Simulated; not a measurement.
# O6Cu3LuBa2, r2SCAN: a self-consistent calculation at fixed positions

Program: an electronic-structure code (development build), plane waves with its own PAW datasets. The cell is strained, with displaced atoms. It was generated, and needn't be a real material.

## Input

Lengths are in Å, energies in eV and positions fractional. Keys for the starting density, mixing and convergence are left out.

```yaml
crystal:
  lattice:
    - [3.85193, 0.060733, 0.057116]
    - [0.060733, 3.753813, -0.019857]
    - [0.176128, -0.061234, 11.314177]
  atoms:
    - { symbol: O, position: [0.985279, 0.996717, 0.154277] }
    - { symbol: O, position: [9.0e-06, 0.971053, 0.848993] }
    - { symbol: Cu, position: [0.009944, 0.005608, 0.363198] }
    - { symbol: Cu, position: [0.010945, 0.998343, 0.638298] }
    - { symbol: Lu, position: [0.509823, 0.504055, 0.497056] }
    - { symbol: Ba, position: [0.493548, 0.506688, 0.200174] }
    - { symbol: Ba, position: [0.501993, 0.515763, 0.808088] }
    - { symbol: Cu, position: [0.994746, 0.998624, 0.002164] }
    - { symbol: O, position: [0.991109, 0.497241, 0.379136] }
    - { symbol: O, position: [0.515573, 0.987171, 0.375068] }
    - { symbol: O, position: [0.005159, 0.494554, 0.613006] }
    - { symbol: O, position: [0.493249, 0.004379, 0.622344] }
kpoints:
  mp_grid: { grid: [5, 5, 2], shift: [0.0, 0.5, 0.5] }
magnetization:
  spin_polarized: false
scf:
  occupations: { method: fermi_dirac }
  lower_state_search: "off"
hamiltonian:
  pseudopotentials: { kind: paw }
  xc: r2scan
total_charge: -2
basis:
  ecutwfc: 500
```

## Result

- Free energy: -49959.6812 eV per cell, -4163.3068 eV per atom (its zero depends on the PAW datasets)
- Energy extrapolated to zero smearing: -49959.6390 eV per cell
- Valence electrons: 140
- k-points at the start of the run: 25
- Spin: not polarised

Electrons near each atom are the smooth valence density's integral over a sphere (radii in Å: O 0.95, Cu 1.40, Lu 1.40, Ba 1.40). The spheres may overlap, only waves up to 11 Å⁻¹ are summed, and the values aren't ionic charges.

| Atom | Electrons |
|---|---|
| O 1 | 5.79 |
| O 2 | 5.79 |
| Cu 3 | 19.72 |
| Cu 4 | 19.67 |
| Lu 5 | 23.15 |
| Ba 6 | 7.54 |
| Ba 7 | 7.51 |
| Cu 8 | 19.79 |
| O 9 | 5.85 |
| O 10 | 5.83 |
| O 11 | 5.83 |
| O 12 | 5.82 |

Long-wave Fourier components of the smooth valence density, as its integral over the cell times exp(-iG·r), in electrons:

| h k l | d, Å | Re | Im |
|---|---|---|---|
| 0 0 1 | 11.310 | -34.0 | -1.10 |
| 0 0 2 | 5.655 | 20.4 | 1.07 |
| 1 0 0 | 3.849 | 28.7 | 0.37 |
| 0 0 3 | 3.770 | 18.8 | -0.53 |
| 0 1 0 | 3.752 | 28.7 | 1.96 |
| 1 0 1 | 3.678 | 17.7 | 0.77 |
| 1 0 -1 | 3.610 | 15.5 | 0.50 |
| 0 1 -1 | 3.574 | 18.1 | 0.36 |
| 0 1 1 | 3.549 | 16.1 | 1.07 |
| 1 0 2 | 3.228 | -4.91 | 0.64 |
| 0 1 -2 | 3.143 | -4.88 | 1.25 |
| 1 0 -2 | 3.138 | -3.21 | 2.95 |
| 0 1 2 | 3.110 | -6.49 | -1.48 |
| 0 0 4 | 2.827 | -18.7 | -0.02 |

This state isn't known to be the ground state.
